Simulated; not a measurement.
# Nb6Tl2, PBE: a self-consistent calculation at fixed positions

Program: an electronic-structure code (development build), plane waves with its own PAW datasets. The cell matches entry 1521727 of the Crystallography Open Database, at 1.047 times its volume per atom.

## Input

Lengths are in Å, energies in eV and positions fractional. Keys for the starting density, mixing and convergence are left out.

```yaml
crystal:
  lattice:
    - [5.378889, 0.0, 0.0]
    - [0.0, 5.378889, 0.0]
    - [0.0, 0.0, 5.378889]
  atoms:
    - { symbol: Nb, position: [0.25, 0.0, 0.5] }
    - { symbol: Nb, position: [0.5, 0.75, 0.0] }
    - { symbol: Nb, position: [0.75, 0.0, 0.5] }
    - { symbol: Nb, position: [0.5, 0.25, 0.0] }
    - { symbol: Nb, position: [0.0, 0.5, 0.75] }
    - { symbol: Nb, position: [0.0, 0.5, 0.25] }
    - { symbol: Tl, position: [0.0, 0.0, 0.0] }
    - { symbol: Tl, position: [0.5, 0.5, 0.5] }
kpoints:
  mp_grid: { grid: [4, 4, 4], shift: [0.0, 0.0, 0.0] }
magnetization:
  spin_polarized: false
scf:
  occupations: { method: fermi_dirac }
  lower_state_search: "off"
hamiltonian:
  pseudopotentials: { kind: paw }
  xc: pbe
basis:
  ecutwfc: 420
```

## Result

- Free energy: -50200.5549 eV per cell, -6275.0694 eV per atom (its zero depends on the PAW datasets)
- Energy extrapolated to zero smearing: -50200.3664 eV per cell
- Valence electrons: 104
- k-points at the start of the run: 10
- Spin: not polarised

Electrons near each atom are the smooth valence density's integral over a sphere (radii in Å: Nb 1.40, Tl 1.40). The spheres may overlap, only waves up to 11 Å⁻¹ are summed, and the values aren't ionic charges.

| Atom | Electrons |
|---|---|
| Nb 1 | 11.33 |
| Nb 2 | 11.33 |
| Nb 3 | 11.33 |
| Nb 4 | 11.33 |
| Nb 5 | 11.33 |
| Nb 6 | 11.33 |
| Tl 7 | 11.63 |
| Tl 8 | 11.63 |

Long-wave Fourier components of the smooth valence density, as its integral over the cell times exp(-iG·r), in electrons:

| h k l | d, Å | Re | Im |
|---|---|---|---|
| 0 1 1 | 3.803 | 0.16 | 0.00 |
| 0 1 -1 | 3.803 | 0.16 | 0.00 |
| 1 0 1 | 3.803 | 0.16 | 0.00 |
| 1 0 -1 | 3.803 | 0.16 | 0.00 |
| 1 1 0 | 3.803 | 0.16 | 0.00 |
| 1 -1 0 | 3.803 | 0.16 | 0.00 |
| 0 0 2 | 2.689 | 24.0 | 0.00 |
| 0 2 0 | 2.689 | 24.0 | 0.00 |
| 2 0 0 | 2.689 | 24.0 | 0.00 |
| 0 1 2 | 2.405 | 20.1 | 0.00 |
| 0 1 -2 | 2.405 | 20.1 | 0.00 |
| 0 2 1 | 2.405 | -20.1 | 0.00 |
| 0 2 -1 | 2.405 | -20.1 | 0.00 |
| 1 0 2 | 2.405 | -20.1 | 0.00 |

This state isn't known to be the ground state.
